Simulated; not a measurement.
# SiF3Co3Yb, r2SCAN: a self-consistent calculation at fixed positions

Program: an electronic-structure code (development build), plane waves with its own PAW datasets. The cell is a stack of two films. It was generated, and needn't be a real material.

## Input

Lengths are in Å, energies in eV and positions fractional. Keys for the starting density, mixing and convergence are left out.

```yaml
crystal:
  lattice:
    - [3.707172, -0.039834, 0.027469]
    - [-0.039834, 3.895344, 0.117563]
    - [0.05677, 0.24297, 8.153425]
  atoms:
    - { symbol: Si, position: [0.858945, 0.732847, 0.361097] }
    - { symbol: F, position: [0.8111, 0.237231, 0.398481] }
    - { symbol: F, position: [0.855065, 0.71285, 0.132377] }
    - { symbol: F, position: [0.318191, 0.678033, 0.390853] }
    - { symbol: Co, position: [0.970422, 0.844728, 0.596243] }
    - { symbol: Co, position: [0.483321, 0.827348, 0.888013] }
    - { symbol: Co, position: [0.943827, 0.348967, 0.851271] }
    - { symbol: Yb, position: [0.421449, 0.293805, 0.630219] }
kpoints:
  mp_grid: { grid: [5, 5, 3], shift: [0.5, 0.5, 0.0] }
magnetization:
  spin_polarized: false
scf:
  occupations: { method: fermi_dirac }
  lower_state_search: standard
hamiltonian:
  pseudopotentials: { kind: paw }
  xc: r2scan
basis:
  ecutwfc: 500
```

## Result

- Free energy: -32262.4433 eV per cell, -4032.8054 eV per atom (its zero depends on the PAW datasets)
- Energy extrapolated to zero smearing: -32262.1916 eV per cell
- Valence electrons: 100
- k-points at the start of the run: 38
- Spin: not polarised

Electrons near each atom are the smooth valence density's integral over a sphere (radii in Å: Si 1.40, F 0.96, Co 1.39, Yb 1.40). The spheres may overlap, only waves up to 11 Å⁻¹ are summed, and the values aren't ionic charges.

| Atom | Electrons |
|---|---|
| Si 1 | 4.72 |
| F 2 | 6.79 |
| F 3 | 6.69 |
| F 4 | 6.85 |
| Co 5 | 17.07 |
| Co 6 | 16.22 |
| Co 7 | 16.40 |
| Yb 8 | 22.41 |

Long-wave Fourier components of the smooth valence density, as its integral over the cell times exp(-iG·r), in electrons:

| h k l | d, Å | Re | Im |
|---|---|---|---|
| 0 0 1 | 8.142 | -14.9 | 33.6 |
| 0 0 2 | 4.071 | 3.92 | 2.55 |
| 0 1 0 | 3.889 | -2.55 | 1.65 |
| 1 0 0 | 3.706 | 1.14 | 3.34 |
| 0 1 1 | 3.595 | 10.5 | 9.49 |
| 0 1 -1 | 3.430 | -14.2 | 7.38 |
| 1 0 1 | 3.393 | 4.81 | 2.02 |
| 1 0 -1 | 3.354 | -6.83 | 12.6 |
| 0 1 2 | 2.901 | 3.33 | 4.36 |
| 1 0 2 | 2.762 | -4.73 | -1.49 |
| 0 1 -2 | 2.731 | 7.42 | 12.0 |
| 1 0 -2 | 2.720 | 4.09 | 1.50 |
| 0 0 3 | 2.714 | -2.46 | 22.6 |
| 1 -1 0 | 2.713 | -1.39 | -1.36 |

This state isn't known to be the ground state.
